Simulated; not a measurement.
# Nb4Te2, r2SCAN: a self-consistent calculation at fixed positions

Program: an electronic-structure code (development build), plane waves with its own PAW datasets. The cell is a known structure type with other elements put in, at an estimated volume. It was generated, and needn't be a real material.

## Input

Lengths are in Å, energies in eV and positions fractional. Keys for the starting density, mixing and convergence are left out.

```yaml
crystal:
  lattice:
    - [-3.408207, 3.408207, 2.867773]
    - [3.408207, -3.408207, 2.867773]
    - [3.408207, 3.408207, -2.867773]
  atoms:
    - { symbol: Nb, position: [0.6661, 0.1661, 0.8322] }
    - { symbol: Nb, position: [0.1661, 0.3339, 0.5] }
    - { symbol: Nb, position: [0.3339, 0.8339, 0.1678] }
    - { symbol: Nb, position: [0.8339, 0.6661, 0.5] }
    - { symbol: Te, position: [0.25, 0.25, 0.0] }
    - { symbol: Te, position: [0.75, 0.75, 0.0] }
kpoints:
  mp_grid: { grid: [4, 4, 4], shift: [0.0, 0.0, 0.0] }
magnetization:
  spin_polarized: false
scf:
  occupations: { method: tetrahedron }
  lower_state_search: "off"
hamiltonian:
  pseudopotentials: { kind: paw }
  xc: r2scan
basis:
  ecutwfc: 500
```

## Result

- Free energy: -32241.2091 eV per cell, -5373.5349 eV per atom (its zero depends on the PAW datasets)
- Valence electrons: 84
- k-points at the start of the run: 13
- Spin: not polarised

Electrons near each atom are the smooth valence density's integral over a sphere (radii in Å: Nb 1.40, Te 1.40). The spheres may overlap, only waves up to 11 Å⁻¹ are summed, and the values aren't ionic charges.

| Atom | Electrons |
|---|---|
| Nb 1 | 11.08 |
| Nb 2 | 11.08 |
| Nb 3 | 11.08 |
| Nb 4 | 11.08 |
| Te 5 | 14.39 |
| Te 6 | 14.39 |

Long-wave Fourier components of the smooth valence density, as its integral over the cell times exp(-iG·r), in electrons:

| h k l | d, Å | Re | Im |
|---|---|---|---|
| 0 0 1 | 4.820 | 15.1 | 0.00 |
| 1 -1 0 | 4.820 | 15.1 | 0.00 |
| 1 -1 1 | 3.408 | 5.54 | 0.00 |
| 1 -1 -1 | 3.408 | 5.54 | 0.00 |
| 1 1 -1 | 2.868 | 7.63 | 0.00 |
| 0 1 1 | 2.692 | 17.5 | 0.00 |
| 0 1 -2 | 2.692 | -17.5 | 0.00 |
| 1 0 1 | 2.692 | -17.5 | 0.00 |
| 1 0 -2 | 2.692 | 17.5 | 0.00 |
| 1 -2 0 | 2.692 | -17.5 | 0.00 |
| 1 -2 1 | 2.692 | 17.5 | 0.00 |
| 2 -1 0 | 2.692 | 17.5 | 0.00 |
| 2 -1 -1 | 2.692 | -17.5 | 0.00 |
| 0 2 -1 | 2.465 | -20.7 | 0.00 |

This state isn't known to be the ground state.
